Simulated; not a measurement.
# Gd3Al7Ag2, PBE: a self-consistent calculation at fixed positions

Program: an electronic-structure code (development build), plane waves with its own PAW datasets. The cell is a slab in vacuum. It was generated, and needn't be a real material.

## Input

Lengths are in Å, energies in eV and positions fractional. Keys for the starting density, mixing and convergence are left out.

```yaml
crystal:
  lattice:
    - [5.47476, 0.0, 0.0]
    - [-2.711318, -8.899045, 0.0]
    - [0.0, 0.0, 16.459146]
  atoms:
    - { symbol: Gd, position: [0.448018, 0.898639, 0.273955] }
    - { symbol: Gd, position: [0.188417, 0.417263, 0.027602] }
    - { symbol: Gd, position: [0.221361, 0.493333, 0.233349] }
    - { symbol: Al, position: [0.609393, 0.25274, 0.009829] }
    - { symbol: Al, position: [0.829919, 0.204515, 0.157355] }
    - { symbol: Al, position: [0.336078, 0.193123, 0.157586] }
    - { symbol: Al, position: [0.813305, 0.659833, 0.253505] }
    - { symbol: Al, position: [0.093889, 0.713022, 0.10544] }
    - { symbol: Al, position: [0.582483, 0.714758, 0.110229] }
    - { symbol: Al, position: [0.714183, 0.464048, 0.13264] }
    - { symbol: Ag, position: [0.473935, 0.970092, 0.084757] }
    - { symbol: Ag, position: [0.944859, 0.931107, 0.180361] }
kpoints:
  mp_grid: { grid: [4, 2, 1], shift: [0.0, 0.5, 0.0] }
magnetization:
  spin_polarized: false
scf:
  occupations: { method: fermi_dirac }
  lower_state_search: "off"
hamiltonian:
  pseudopotentials: { kind: paw }
  xc: pbe
basis:
  ecutwfc: 420
```

## Result

- Free energy: -46917.4081 eV per cell, -3909.7840 eV per atom (its zero depends on the PAW datasets)
- Energy extrapolated to zero smearing: -46916.0225 eV per cell
- Valence electrons: 113
- k-points at the start of the run: 4
- Spin: not polarised

Electrons near each atom are the smooth valence density's integral over a sphere (radii in Å: Gd 1.40, Al 1.40, Ag 1.40). The spheres may overlap, only waves up to 11 Å⁻¹ are summed, and the values aren't ionic charges.

| Atom | Electrons |
|---|---|
| Gd 1 | 15.79 |
| Gd 2 | 15.85 |
| Gd 3 | 15.87 |
| Al 4 | 1.94 |
| Al 5 | 2.06 |
| Al 6 | 2.04 |
| Al 7 | 2.03 |
| Al 8 | 2.09 |
| Al 9 | 2.13 |
| Al 10 | 2.19 |
| Ag 11 | 18.11 |
| Ag 12 | 18.17 |

Long-wave Fourier components of the smooth valence density, as its integral over the cell times exp(-iG·r), in electrons:

| h k l | d, Å | Re | Im |
|---|---|---|---|
| 0 0 1 | 16.459 | 53.0 | -77.9 |
| 0 1 0 | 8.899 | 13.0 | 11.1 |
| 0 0 2 | 8.230 | -20.4 | -45.7 |
| 0 1 1 | 7.828 | 19.5 | -20.3 |
| 0 1 -1 | 7.828 | -13.7 | 10.0 |
| 0 1 2 | 6.042 | -8.18 | -33.0 |
| 0 1 -2 | 6.042 | -12.8 | -6.26 |
| 0 0 3 | 5.486 | -6.97 | 4.22 |
| 1 0 0 | 5.237 | -7.51 | -24.8 |
| 1 -1 0 | 5.229 | -14.1 | 27.3 |
| 1 0 1 | 4.990 | -15.7 | -7.75 |
| 1 0 -1 | 4.990 | 12.9 | -15.6 |
| 1 -1 1 | 4.983 | 12.3 | 19.9 |
| 1 -1 -1 | 4.983 | -21.8 | 4.22 |

This state isn't known to be the ground state.
